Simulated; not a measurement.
# WSe2, a composed functional: a self-consistent calculation at fixed positions

Program: an electronic-structure code (development build), plane waves with its own PAW datasets. The cell is a known structure type with other elements put in, at an estimated volume. It was generated, and needn't be a real material.

## Input

Lengths are in Å, energies in eV and positions fractional. Keys for the starting density, mixing and convergence are left out.

```yaml
crystal:
  lattice:
    - [3.28227, 0.0, 0.0]
    - [-1.641135, 2.842531, 0.0]
    - [0.0, -1.895017, 6.405862]
  atoms:
    - { symbol: W, position: [0.0, 0.0, 0.0], spin: 1.0 }
    - { symbol: Se, position: [0.2497, 0.4994, 0.7491], spin: 0.0 }
    - { symbol: Se, position: [0.419, 0.838, 0.257], spin: 0.0 }
kpoints:
  mp_grid: { grid: [4, 4, 2], shift: [0, 0, 0] }
magnetization:
  spin_polarized: true
scf:
  occupations: { method: gaussian, width: 0.0306 }
hamiltonian:
  pseudopotentials: { kind: paw }
  xc:
    exchange: hjs_pbesol
    correlation: pbesol
    exx: { coeff: 0.329, omega: 0.17 }
basis:
  ecutwfc: 420
```

## Result

The hybrid ran on the mesh above. Its free energy and density were then corrected to a 6×7×3 mesh, by adding the change that a PBEsol run showed between the two meshes.

- Free energy: -21189.0526 eV per cell, -7063.0175 eV per atom (its zero depends on the PAW datasets)
- Valence electrons: 46
- k-points at the start of the run: 14
- Spin: collinear, with every site's spin moment under 0.01 μB

Electrons near each atom are the smooth valence density's integral over a sphere (radii in Å: W 1.40, Se 1.40). The spheres may overlap, only waves up to 11 Å⁻¹ are summed, and the values aren't ionic charges.

| Atom | Electrons |
|---|---|
| W 1 | 12.65 |
| Se 2 | 15.35 |
| Se 3 | 15.30 |

Long-wave Fourier components of the smooth valence density, as its integral over the cell times exp(-iG·r), in electrons:

| h k l | d, Å | Re | Im |
|---|---|---|---|
| 0 0 1 | 6.406 | 11.2 | 0.01 |
| 0 0 2 | 3.203 | -14.7 | 0.86 |
| 0 1 -1 | 2.812 | -2.32 | 15.5 |
| 1 0 0 | 2.812 | -2.32 | -15.5 |
| 1 -1 0 | 2.812 | -2.33 | 15.5 |
| 0 1 0 | 2.726 | 1.63 | 8.62 |
| 1 0 -1 | 2.726 | 1.63 | -8.62 |
| 1 -1 1 | 2.726 | 1.63 | 8.62 |
| 0 1 -2 | 2.446 | 10.7 | -8.48 |
| 1 0 1 | 2.446 | 10.7 | 8.48 |
| 1 -1 -1 | 2.446 | 10.7 | -8.48 |
| 0 1 1 | 2.285 | 12.3 | -13.8 |
| 1 0 -2 | 2.285 | 12.3 | 13.8 |
| 1 -1 2 | 2.285 | 12.3 | -13.8 |

This state isn't known to be the ground state.
